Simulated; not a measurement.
# Ba2BiDyO6, a composed functional: a self-consistent calculation at fixed positions

Program: an electronic-structure code (development build), plane waves with its own PAW datasets. The cell is strained, with displaced atoms. It was generated, and needn't be a real material.

## Input

Lengths are in Å, energies in eV and positions fractional. Keys for the starting density, mixing and convergence are left out.

```yaml
crystal:
  lattice:
    - [-0.059057, 4.529963, 4.323848]
    - [4.317182, -0.101476, 4.366267]
    - [4.180428, 4.435629, 0.035278]
  atoms:
    - { symbol: Ba, position: [0.210474, 0.271694, 0.262026] }
    - { symbol: Ba, position: [0.742872, 0.78014, 0.771988] }
    - { symbol: Bi, position: [0.006763, 0.980982, 0.000989] }
    - { symbol: Dy, position: [0.481544, 0.466559, 0.514657] }
    - { symbol: O, position: [0.737518, 0.264801, 0.248424] }
    - { symbol: O, position: [0.230106, 0.747093, 0.275543] }
    - { symbol: O, position: [0.208679, 0.736544, 0.759963] }
    - { symbol: O, position: [0.765659, 0.219063, 0.76404] }
    - { symbol: O, position: [0.249404, 0.243441, 0.763493] }
    - { symbol: O, position: [0.789588, 0.761447, 0.245817] }
kpoints:
  mp_grid: { grid: [4, 4, 4], shift: [0.0, 0.0, 0.0] }
magnetization:
  spin_polarized: false
scf:
  occupations: { method: tetrahedron }
  lower_state_search: "off"
hamiltonian:
  pseudopotentials: { kind: paw }
  xc:
    exchange: { pbe: { weight: 1.0, kappa: 0.695, mu: 0.1481 } }
    correlation: { pbe: { weight: 1.0, beta: 0.0671 } }
basis:
  ecutwfc: 420
```

## Result

- Free energy: -37904.7144 eV per cell, -3790.4714 eV per atom (its zero depends on the PAW datasets)
- Valence electrons: 91
- k-points at the start of the run: 36
- Spin: not polarised

Electrons near each atom are the smooth valence density's integral over a sphere (radii in Å: Ba 1.40, Bi 1.40, Dy 1.40, O 0.95). The spheres may overlap, only waves up to 11 Å⁻¹ are summed, and the values aren't ionic charges.

| Atom | Electrons |
|---|---|
| Ba 1 | 7.32 |
| Ba 2 | 7.34 |
| Bi 3 | 13.24 |
| Dy 4 | 18.40 |
| O 5 | 5.63 |
| O 6 | 5.57 |
| O 7 | 5.64 |
| O 8 | 5.59 |
| O 9 | 5.67 |
| O 10 | 5.69 |

Long-wave Fourier components of the smooth valence density, as its integral over the cell times exp(-iG·r), in electrons:

| h k l | d, Å | Re | Im |
|---|---|---|---|
| 0 1 0 | 5.160 | -3.81 | -1.99 |
| 1 0 0 | 5.091 | 0.01 | -2.13 |
| 1 1 1 | 5.006 | -7.00 | -3.17 |
| 0 0 1 | 4.949 | -3.97 | 1.39 |
| 1 0 1 | 4.530 | 25.4 | 0.50 |
| 1 1 0 | 4.327 | 24.5 | 10.4 |
| 0 1 1 | 4.275 | 25.4 | 5.63 |
| 1 -1 0 | 3.180 | 19.3 | -2.04 |
| 0 1 -1 | 3.131 | 18.7 | 2.41 |
| 2 1 1 | 3.127 | 18.2 | 10.1 |
| 1 2 1 | 3.069 | 17.5 | 6.42 |
| 1 1 2 | 3.042 | 18.0 | -0.89 |
| 1 0 -1 | 3.014 | 18.0 | 4.35 |
| 1 -1 1 | 2.745 | -5.79 | 1.40 |

This state isn't known to be the ground state.
